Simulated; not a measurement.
# Li4O4, a composed functional: a self-consistent calculation at fixed positions

Program: an electronic-structure code (development build), plane waves with its own PAW datasets. The cell is strained, with displaced atoms. It was generated, and needn't be a real material.

## Input

Lengths are in Å, energies in eV and positions fractional. Keys for the starting density, mixing and convergence are left out.

```yaml
crystal:
  lattice:
    - [1.631304, 2.788252, -0.035243]
    - [-1.55835, 2.746132, 0.00586]
    - [-0.100076, -0.041303, 7.831573]
  atoms:
    - { symbol: Li, position: [0.000121, 0.00368, 0.995432] }
    - { symbol: Li, position: [0.347991, 0.331422, 0.503221] }
    - { symbol: Li, position: [0.682833, 0.659466, 0.246821] }
    - { symbol: Li, position: [0.633941, 0.672707, 0.757606] }
    - { symbol: O, position: [0.987594, 0.017104, 0.38526] }
    - { symbol: O, position: [0.005198, 0.007552, 0.600296] }
    - { symbol: O, position: [0.31439, 0.326003, 0.10071] }
    - { symbol: O, position: [0.320836, 0.298454, 0.90441] }
kpoints:
  mp_grid: { grid: [6, 7, 3], shift: [0.5, 0.5, 0.0] }
magnetization:
  spin_polarized: false
scf:
  occupations: { method: fermi_dirac }
  lower_state_search: "off"
hamiltonian:
  pseudopotentials: { kind: paw }
  xc: { exchange: { rpw86: 0.54, rpbe: 0.46 }, correlation: pbesol }
basis:
  ecutwfc: 420
```

## Result

- Free energy: -3116.8777 eV per cell, -389.6097 eV per atom (its zero depends on the PAW datasets)
- Energy extrapolated to zero smearing: -3116.8776 eV per cell
- Valence electrons: 36
- k-points at the start of the run: 63
- Spin: not polarised

Electrons near each atom are the smooth valence density's integral over a sphere (radii in Å: Li 1.40, O 0.95). The spheres may overlap, only waves up to 11 Å⁻¹ are summed, and the values aren't ionic charges.

| Atom | Electrons |
|---|---|
| Li 1 | 4.07 |
| Li 2 | 3.79 |
| Li 3 | 3.21 |
| Li 4 | 3.08 |
| O 5 | 5.54 |
| O 6 | 5.55 |
| O 7 | 5.65 |
| O 8 | 5.67 |

Long-wave Fourier components of the smooth valence density, as its integral over the cell times exp(-iG·r), in electrons:

| h k l | d, Å | Re | Im |
|---|---|---|---|
| 0 0 1 | 7.829 | 0.57 | -0.45 |
| 0 0 2 | 3.915 | 5.46 | 0.24 |
| 1 0 0 | 2.794 | 3.72 | -5.93 |
| 1 1 0 | 2.766 | 2.01 | 3.97 |
| 0 1 0 | 2.732 | 4.17 | -6.72 |
| 1 0 -1 | 2.655 | -6.68 | -3.82 |
| 1 1 -1 | 2.617 | -8.63 | 3.33 |
| 0 0 3 | 2.610 | 0.91 | 0.93 |
| 1 0 1 | 2.609 | -5.59 | -5.20 |
| 1 1 1 | 2.600 | -7.52 | 3.21 |
| 0 1 1 | 2.593 | -6.08 | -3.54 |
| 0 1 -1 | 2.566 | -5.72 | -4.09 |
| 1 0 -2 | 2.304 | 3.60 | -6.18 |
| 1 1 -2 | 2.270 | 1.95 | 5.85 |

This state isn't known to be the ground state.
